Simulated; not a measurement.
# Cs4Si2As4, PBEsol: a self-consistent calculation at fixed positions

Program: an electronic-structure code (development build), plane waves with its own PAW datasets. The cell is strained, with displaced atoms. It was generated, and needn't be a real material.

## Input

Lengths are in Å, energies in eV and positions fractional. Keys for the starting density, mixing and convergence are left out.

```yaml
crystal:
  lattice:
    - [0.047523, 0.008997, 6.213554]
    - [7.088408, -3.711587, 3.154861]
    - [6.99605, 3.626162, -3.048083]
  atoms:
    - { symbol: Cs, position: [0.329978, 0.006918, 0.687061] }
    - { symbol: Cs, position: [0.668359, 0.985184, 0.31211] }
    - { symbol: Cs, position: [0.128804, 0.695369, 0.020849] }
    - { symbol: Cs, position: [0.822623, 0.319238, 0.985047] }
    - { symbol: Si, position: [0.270891, 0.472181, 0.509345] }
    - { symbol: Si, position: [0.751858, 0.492963, 0.496343] }
    - { symbol: As, position: [0.356336, 0.736356, 0.43612] }
    - { symbol: As, position: [0.635798, 0.254309, 0.570245] }
    - { symbol: As, position: [0.145283, 0.42054, 0.725568] }
    - { symbol: As, position: [0.818139, 0.578009, 0.22921] }
kpoints:
  mp_grid: { grid: [4, 3, 3], shift: [0.0, 0.0, 0.5] }
magnetization:
  spin_polarized: false
scf:
  occupations: { method: fermi_dirac }
  lower_state_search: "off"
hamiltonian:
  pseudopotentials: { kind: paw }
  xc: pbesol
basis:
  ecutwfc: 420
```

## Result

- Free energy: -42841.7671 eV per cell, -4284.1767 eV per atom (its zero depends on the PAW datasets)
- Energy extrapolated to zero smearing: -42841.7662 eV per cell
- Valence electrons: 104
- k-points at the start of the run: 19
- Spin: not polarised

Electrons near each atom are the smooth valence density's integral over a sphere (radii in Å: Cs 1.40, Si 1.40, As 1.40). The spheres may overlap, only waves up to 11 Å⁻¹ are summed, and the values aren't ionic charges.

| Atom | Electrons |
|---|---|
| Cs 1 | 6.70 |
| Cs 2 | 6.70 |
| Cs 3 | 6.71 |
| Cs 4 | 6.70 |
| Si 5 | 3.98 |
| Si 6 | 3.83 |
| As 7 | 14.25 |
| As 8 | 14.47 |
| As 9 | 14.47 |
| As 10 | 14.20 |

Long-wave Fourier components of the smooth valence density, as its integral over the cell times exp(-iG·r), in electrons:

| h k l | d, Å | Re | Im |
|---|---|---|---|
| 0 1 1 | 7.041 | 24.1 | 2.81 |
| 0 1 0 | 6.546 | -23.3 | -0.19 |
| 0 0 1 | 6.481 | -23.0 | 0.28 |
| 1 1 0 | 5.717 | -1.51 | -1.08 |
| 1 0 -1 | 5.653 | 1.43 | 3.14 |
| 1 0 0 | 4.751 | -2.59 | 2.06 |
| 1 1 -1 | 4.737 | -0.46 | -0.78 |
| 0 2 1 | 3.978 | -12.4 | -2.25 |
| 1 2 0 | 3.966 | 22.2 | 3.19 |
| 1 1 1 | 3.945 | -19.9 | -3.06 |
| 0 1 2 | 3.934 | -10.7 | 5.67 |
| 1 -1 -1 | 3.932 | 18.0 | -2.30 |
| 1 0 -2 | 3.895 | -19.7 | 1.70 |
| 1 2 1 | 3.773 | -3.06 | 0.08 |

This state isn't known to be the ground state.
